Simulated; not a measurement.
# S6Cu3Sc3, r2SCAN: a self-consistent calculation at fixed positions

Program: an electronic-structure code (development build), plane waves with its own PAW datasets. The cell is a slab in vacuum. It was generated, and needn't be a real material.

## Input

Lengths are in Å, energies in eV and positions fractional. Keys for the starting density, mixing and convergence are left out.

```yaml
crystal:
  lattice:
    - [7.293235, 0.0, 0.0]
    - [1.033089, -3.680486, 0.0]
    - [0.0, 0.0, 20.374193]
  atoms:
    - { symbol: S, position: [0.347169, 0.567064, 0.096888] }
    - { symbol: S, position: [0.572243, 0.02995, 0.232443] }
    - { symbol: S, position: [0.832764, 0.366982, 0.380596] }
    - { symbol: S, position: [0.836457, 0.848326, 0.061686] }
    - { symbol: S, position: [0.086653, 0.199657, 0.207318] }
    - { symbol: S, position: [0.304216, 0.674961, 0.371889] }
    - { symbol: Cu, position: [0.645998, 0.407406, 0.056723] }
    - { symbol: Cu, position: [0.866216, 0.86125, 0.188772] }
    - { symbol: Cu, position: [0.08411, 0.260234, 0.329993] }
    - { symbol: Sc, position: [0.148572, 0.263401, 0.076691] }
    - { symbol: Sc, position: [0.378816, 0.571745, 0.231841] }
    - { symbol: Sc, position: [0.57469, 0.964118, 0.371248] }
kpoints:
  mp_grid: { grid: [3, 5, 1], shift: [0.5, 0.5, 0.0] }
magnetization:
  spin_polarized: false
scf:
  occupations: { method: fermi_dirac }
  lower_state_search: "off"
hamiltonian:
  pseudopotentials: { kind: paw }
  xc: r2scan
basis:
  ecutwfc: 500
```

## Result

- Free energy: -31762.8288 eV per cell, -2646.9024 eV per atom (its zero depends on the PAW datasets)
- Energy extrapolated to zero smearing: -31762.8271 eV per cell
- Valence electrons: 126
- k-points at the start of the run: 8
- Spin: not polarised

Electrons near each atom are the smooth valence density's integral over a sphere (radii in Å: S 1.32, Cu 1.40, Sc 1.40). The spheres may overlap, only waves up to 11 Å⁻¹ are summed, and the values aren't ionic charges.

| Atom | Electrons |
|---|---|
| S 1 | 5.63 |
| S 2 | 5.61 |
| S 3 | 5.49 |
| S 4 | 5.37 |
| S 5 | 5.39 |
| S 6 | 5.32 |
| Cu 7 | 18.53 |
| Cu 8 | 18.43 |
| Cu 9 | 18.60 |
| Sc 10 | 9.64 |
| Sc 11 | 9.64 |
| Sc 12 | 9.33 |

Long-wave Fourier components of the smooth valence density, as its integral over the cell times exp(-iG·r), in electrons:

| h k l | d, Å | Re | Im |
|---|---|---|---|
| 0 0 1 | 20.374 | 23.1 | -89.6 |
| 0 0 2 | 10.187 | -18.0 | -11.9 |
| 1 0 0 | 7.022 | 7.32 | 8.21 |
| 0 0 3 | 6.791 | 17.7 | -22.8 |
| 1 0 1 | 6.639 | -2.27 | 2.57 |
| 1 0 -1 | 6.639 | -4.29 | 22.6 |
| 1 0 2 | 5.782 | -0.04 | 11.1 |
| 1 0 -2 | 5.782 | -25.6 | 8.69 |
| 0 0 4 | 5.093 | -14.5 | -21.8 |
| 1 0 3 | 4.882 | 4.94 | 0.46 |
| 1 0 -3 | 4.882 | -11.8 | -13.7 |
| 1 0 4 | 4.123 | -15.6 | 6.36 |
| 1 0 -4 | 4.123 | 1.05 | -0.03 |
| 0 0 5 | 4.075 | 11.6 | -5.62 |

This state isn't known to be the ground state.
